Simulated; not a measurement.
# Rb4Mn2Na2O8, PBE: a self-consistent calculation at fixed positions

Program: an electronic-structure code (development build), plane waves with its own PAW datasets. The cell matches entry 2206577 of the Crystallography Open Database, at 1.034 times its volume per atom.

## Input

Lengths are in Å, energies in eV and positions fractional. Keys for the starting density, mixing and convergence are left out.

```yaml
crystal:
  lattice:
    - [5.973336, 0.0, 0.0]
    - [0.0, 6.04846, 0.0]
    - [-0.311386, 0.0, 8.032457]
  atoms:
    - { symbol: Rb, position: [0.29985, 0.25, 0.50484] }
    - { symbol: Rb, position: [0.70015, 0.75, 0.49516] }
    - { symbol: Rb, position: [0.85438, 0.25, 0.82005] }
    - { symbol: Rb, position: [0.14562, 0.75, 0.17995] }
    - { symbol: Mn, position: [0.78706, 0.25, 0.25549] }
    - { symbol: Mn, position: [0.21294, 0.75, 0.74451] }
    - { symbol: Na, position: [0.3668, 0.25, 0.0259] }
    - { symbol: Na, position: [0.6332, 0.75, 0.9741] }
    - { symbol: O, position: [0.7983, 0.25, 0.4681] }
    - { symbol: O, position: [0.2017, 0.75, 0.5319] }
    - { symbol: O, position: [0.0524, 0.25, 0.1793] }
    - { symbol: O, position: [0.9476, 0.75, 0.8207] }
    - { symbol: O, position: [0.6402, 0.0223, 0.1813] }
    - { symbol: O, position: [0.3598, 0.5223, 0.8187] }
    - { symbol: O, position: [0.3598, 0.9777, 0.8187] }
    - { symbol: O, position: [0.6402, 0.4777, 0.1813] }
kpoints:
  mp_grid: { grid: [3, 3, 3], shift: [0.0, 0.5, 0.0] }
magnetization:
  spin_polarized: false
scf:
  occupations: { method: fermi_dirac }
  lower_state_search: "off"
hamiltonian:
  pseudopotentials: { kind: paw }
  xc: pbe
basis:
  ecutwfc: 420
```

## Result

- Free energy: -28386.1214 eV per cell, -1774.1326 eV per atom (its zero depends on the PAW datasets)
- Energy extrapolated to zero smearing: -28385.8659 eV per cell
- Valence electrons: 132
- k-points at the start of the run: 10
- Spin: not polarised

Electrons near each atom are the smooth valence density's integral over a sphere (radii in Å: Rb 1.40, Mn 1.40, Na 1.40, O 0.95). The spheres may overlap, only waves up to 11 Å⁻¹ are summed, and the values aren't ionic charges.

| Atom | Electrons |
|---|---|
| Rb 1 | 7.47 |
| Rb 2 | 7.47 |
| Rb 3 | 7.47 |
| Rb 4 | 7.47 |
| Mn 5 | 16.94 |
| Mn 6 | 16.94 |
| Na 7 | 8.42 |
| Na 8 | 8.42 |
| O 9 | 5.64 |
| O 10 | 5.64 |
| O 11 | 5.65 |
| O 12 | 5.65 |
| O 13 | 5.64 |
| O 14 | 5.64 |
| O 15 | 5.64 |
| O 16 | 5.64 |

Long-wave Fourier components of the smooth valence density, as its integral over the cell times exp(-iG·r), in electrons:

| h k l | d, Å | Re | Im |
|---|---|---|---|
| 0 0 1 | 8.033 | 10.0 | 0.00 |
| 1 0 0 | 5.969 | -0.76 | 0.00 |
| 1 0 -1 | 4.882 | -36.0 | 0.00 |
| 0 1 1 | 4.832 | -30.7 | 0.00 |
| 0 1 -1 | 4.832 | 30.7 | 0.00 |
| 1 0 1 | 4.705 | 20.2 | 0.00 |
| 1 1 0 | 4.248 | 19.3 | 0.00 |
| 1 -1 0 | 4.248 | -19.3 | 0.00 |
| 0 0 2 | 4.016 | -15.9 | 0.00 |
| 1 1 -1 | 3.799 | -2.01 | 0.00 |
| 1 -1 -1 | 3.799 | 2.01 | 0.00 |
| 1 1 1 | 3.713 | -13.4 | 0.00 |
| 1 -1 1 | 3.713 | 13.4 | 0.00 |
| 1 0 -2 | 3.394 | -9.77 | 0.00 |

This state isn't known to be the ground state.
